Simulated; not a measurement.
# Li2Cl8As3, r2SCAN: a self-consistent calculation at fixed positions

Program: an electronic-structure code (development build), plane waves with its own PAW datasets. The cell is a known structure type with other elements put in, at an estimated volume. It was generated, and needn't be a real material.

## Input

Lengths are in Å, energies in eV and positions fractional. Keys for the starting density, mixing and convergence are left out.

```yaml
crystal:
  lattice:
    - [7.539642, 0.0, 0.0]
    - [-3.769821, 6.529526, 0.0]
    - [-3.769821, 2.176509, 6.603322]
  atoms:
    - { symbol: Li, position: [0.157, 0.843, 0.471] }
    - { symbol: Li, position: [0.843, 0.157, 0.529] }
    - { symbol: Cl, position: [0.9039, 0.0961, 0.2156] }
    - { symbol: Cl, position: [0.9039, 0.5922, 0.2156] }
    - { symbol: Cl, position: [0.4078, 0.0961, 0.2156] }
    - { symbol: Cl, position: [0.0961, 0.9039, 0.7844] }
    - { symbol: Cl, position: [0.5922, 0.9039, 0.7844] }
    - { symbol: Cl, position: [0.0961, 0.4078, 0.7844] }
    - { symbol: As, position: [0.5, 0.0, 0.0] }
    - { symbol: As, position: [0.0, 0.5, 0.0] }
    - { symbol: As, position: [0.5, 0.5, 0.0] }
    - { symbol: Cl, position: [0.4072, 0.5928, 0.2216] }
    - { symbol: Cl, position: [0.5928, 0.4072, 0.7784] }
kpoints:
  mp_grid: { grid: [3, 3, 3], shift: [0.0, 0.0, 0.0] }
magnetization:
  spin_polarized: false
scf:
  occupations: { method: fermi_dirac }
  lower_state_search: "off"
hamiltonian:
  pseudopotentials: { kind: paw }
  xc: r2scan
basis:
  ecutwfc: 500
```

## Result

- Free energy: -23679.8055 eV per cell, -1821.5235 eV per atom (its zero depends on the PAW datasets)
- Energy extrapolated to zero smearing: -23679.6555 eV per cell
- Valence electrons: 107
- k-points at the start of the run: 6
- Spin: not polarised

Electrons near each atom are the smooth valence density's integral over a sphere (radii in Å: Li 1.40, Cl 1.28, As 1.40). The spheres may overlap, only waves up to 11 Å⁻¹ are summed, and the values aren't ionic charges.

| Atom | Electrons |
|---|---|
| Li 1 | 2.25 |
| Li 2 | 2.25 |
| Cl 3 | 6.19 |
| Cl 4 | 6.19 |
| Cl 5 | 6.19 |
| Cl 6 | 6.19 |
| Cl 7 | 6.19 |
| Cl 8 | 6.19 |
| As 9 | 13.64 |
| As 10 | 13.64 |
| As 11 | 13.64 |
| Cl 12 | 6.16 |
| Cl 13 | 6.16 |

Long-wave Fourier components of the smooth valence density, as its integral over the cell times exp(-iG·r), in electrons:

| h k l | d, Å | Re | Im |
|---|---|---|---|
| 0 0 1 | 6.603 | 45.5 | 0.00 |
| 0 1 0 | 6.201 | -10.9 | 0.00 |
| 1 0 0 | 6.201 | -10.9 | 0.00 |
| 1 -1 -1 | 6.201 | -10.9 | 0.00 |
| 1 -1 0 | 5.452 | -14.6 | 0.00 |
| 0 1 1 | 5.452 | -14.6 | 0.00 |
| 1 0 -1 | 5.452 | -14.6 | 0.00 |
| 0 1 -1 | 3.946 | -13.6 | 0.00 |
| 1 0 1 | 3.946 | -13.6 | 0.00 |
| 1 -1 -2 | 3.946 | -13.6 | 0.00 |
| 1 -2 -1 | 3.770 | -7.40 | 0.00 |
| 2 -1 -1 | 3.770 | -7.40 | 0.00 |
| 1 1 0 | 3.770 | -7.40 | 0.00 |
| 0 1 2 | 3.387 | -9.78 | 0.00 |

This state isn't known to be the ground state.
